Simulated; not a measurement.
# CoSe4SnCu2, RPBE: a self-consistent calculation at fixed positions

Program: an electronic-structure code (development build), plane waves with its own PAW datasets. The cell matches entry 1533615 of the Crystallography Open Database, at 1.011 times its volume per atom.

## Input

Lengths are in Å, energies in eV and positions fractional. Keys for the starting density, mixing and convergence are left out.

```yaml
crystal:
  lattice:
    - [0.0, 5.687763, 0.0]
    - [5.687763, 0.0, 0.0]
    - [2.843882, 2.843882, -5.677427]
  atoms:
    - { symbol: Co, position: [0.0, 0.0, 0.0], spin: 3, spin_axis: [0.40874, 0.40874, -0.816] }
    - { symbol: Se, position: [0.3702, 0.3702, 0.7384] }
    - { symbol: Se, position: [0.6298, 0.1086, 0.2616] }
    - { symbol: Se, position: [0.8914, 0.8914, 0.7384] }
    - { symbol: Se, position: [0.1086, 0.6298, 0.2616] }
    - { symbol: Sn, position: [0.5, 0.5, 0.0] }
    - { symbol: Cu, position: [0.75, 0.25, 0.5], spin: -1, spin_axis: [0.40874, 0.40874, -0.816] }
    - { symbol: Cu, position: [0.25, 0.75, 0.5], spin: 1, spin_axis: [0.40874, 0.40874, -0.816] }
kpoints:
  mp_grid: { grid: [4, 4, 3], shift: [0.0, 0.0, 0.5] }
magnetization:
  noncollinear: true
  spin_orbit: false
scf:
  occupations: { method: cold, width: 0.0146 }
hamiltonian:
  pseudopotentials: { kind: paw }
  xc: rpbe
basis:
  ecutwfc: 420
```

## Result

- Free energy: -46326.8839 eV per cell, -5790.8605 eV per atom (its zero depends on the PAW datasets)
- Energy extrapolated to zero smearing: -46326.8838 eV per cell
- Valence electrons: 133
- k-points at the start of the run: 26
- Spin: spinor wavefunctions
- Total spin moment of the cell: about (1.2, 1.2, -2.5) μB

Electrons near each atom are the smooth valence density's integral over a sphere (radii in Å: Co 1.39, Se 1.40, Sn 1.40, Cu 1.40). The spheres may overlap, only waves up to 11 Å⁻¹ are summed, and the values aren't ionic charges. The spin moments are the program's own, under a smooth weight round each atom that overlaps its neighbours', so an atom can show some of a neighbour's spin and they needn't add up to the total.

| Atom | Electrons | Spin moment (x, y, z), μB |
|---|---|---|
| Co 1 | 16.36 | 0.85, 0.85, -1.70 |
| Se 2 | 15.15 | 0.03, 0.03, -0.07 |
| Se 3 | 15.15 | 0.03, 0.03, -0.07 |
| Se 4 | 15.15 | 0.03, 0.03, -0.07 |
| Se 5 | 15.15 | 0.03, 0.03, -0.07 |
| Sn 6 | 12.26 | 0.01, 0.01, -0.01 |
| Cu 7 | 18.57 | 0.04, 0.04, -0.08 |
| Cu 8 | 18.57 | 0.04, 0.04, -0.08 |

Long-wave Fourier components of the smooth valence density, as its integral over the cell times exp(-iG·r), in electrons:

| h k l | d, Å | Re | Im |
|---|---|---|---|
| 0 0 1 | 5.677 | -12.1 | 0.00 |
| 0 1 0 | 5.085 | 6.43 | 0.00 |
| 0 1 1 | 5.085 | 6.43 | 0.00 |
| 1 0 0 | 5.085 | 6.43 | 0.00 |
| 1 0 1 | 5.085 | 6.43 | 0.00 |
| 1 1 1 | 4.022 | -8.26 | 0.00 |
| 1 -1 0 | 4.022 | -8.25 | 0.00 |
| 1 1 2 | 3.282 | 52.0 | -45.7 |
| 1 1 0 | 3.282 | 52.0 | 45.7 |
| 1 -1 1 | 3.282 | 52.0 | 45.7 |
| 1 -1 -1 | 3.282 | 52.0 | -45.7 |
| 0 1 2 | 3.151 | 2.12 | 0.00 |
| 0 1 -1 | 3.151 | 2.12 | 0.00 |
| 1 0 2 | 3.151 | 2.12 | 0.00 |

This state isn't known to be the ground state.
